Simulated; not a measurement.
# O2Bi2F2Ca2, PBEsol: a self-consistent calculation at fixed positions

Program: an electronic-structure code (development build), plane waves with its own PAW datasets. The cell is strained, with displaced atoms. It was generated, and needn't be a real material.

## Input

Lengths are in Å, energies in eV and positions fractional. Keys for the starting density, mixing and convergence are left out.

```yaml
crystal:
  lattice:
    - [2.648344, 2.531655, 0.011243]
    - [2.726954, -2.610265, 0.066019]
    - [-0.195895, 0.138881, -12.906666]
  atoms:
    - { symbol: O, position: [0.276099, 0.221444, 0.01431] }
    - { symbol: O, position: [0.743452, 0.714734, 0.003018] }
    - { symbol: Bi, position: [0.22199, 0.807429, 0.926901] }
    - { symbol: Bi, position: [0.741837, 0.271556, 0.088517] }
    - { symbol: F, position: [0.229634, 0.238686, 0.497756] }
    - { symbol: F, position: [0.713956, 0.710548, 0.498339] }
    - { symbol: Ca, position: [0.222129, 0.717136, 0.607094] }
    - { symbol: Ca, position: [0.707734, 0.268319, 0.395687] }
kpoints:
  mp_grid: { grid: [5, 5, 2], shift: [0.5, 0.0, 0.0] }
magnetization:
  spin_polarized: false
scf:
  occupations: { method: fermi_dirac }
  lower_state_search: "off"
hamiltonian:
  pseudopotentials: { kind: paw }
  xc: pbesol
basis:
  ecutwfc: 420
```

## Result

- Free energy: -30793.6119 eV per cell, -3849.2015 eV per atom (its zero depends on the PAW datasets)
- Energy extrapolated to zero smearing: -30793.5605 eV per cell
- Valence electrons: 76
- k-points at the start of the run: 26
- Spin: not polarised

Electrons near each atom are the smooth valence density's integral over a sphere (radii in Å: O 0.95, Bi 1.40, F 0.96, Ca 1.40). The spheres may overlap, only waves up to 11 Å⁻¹ are summed, and the values aren't ionic charges.

| Atom | Electrons |
|---|---|
| O 1 | 5.94 |
| O 2 | 5.85 |
| Bi 3 | 13.24 |
| Bi 4 | 13.19 |
| F 5 | 6.74 |
| F 6 | 6.74 |
| Ca 7 | 8.45 |
| Ca 8 | 8.56 |

Long-wave Fourier components of the smooth valence density, as its integral over the cell times exp(-iG·r), in electrons:

| h k l | d, Å | Re | Im |
|---|---|---|---|
| 0 0 1 | 12.900 | 8.00 | -1.89 |
| 0 0 2 | 6.450 | 41.5 | -2.22 |
| 0 0 3 | 4.300 | 4.25 | -2.39 |
| 0 1 0 | 3.769 | -1.29 | -0.87 |
| 1 0 0 | 3.660 | -0.99 | 0.01 |
| 0 1 -1 | 3.653 | 21.2 | -1.45 |
| 0 1 1 | 3.584 | -12.3 | 1.99 |
| 1 0 -1 | 3.526 | -14.8 | -2.81 |
| 1 0 1 | 3.517 | 16.9 | 2.59 |
| 0 1 -2 | 3.306 | 2.86 | -3.04 |
| 0 0 4 | 3.225 | 2.66 | 0.41 |
| 0 1 2 | 3.205 | -3.49 | 4.44 |
| 1 0 -2 | 3.190 | -3.37 | -0.29 |
| 1 0 2 | 3.176 | 1.46 | -1.94 |

This state isn't known to be the ground state.
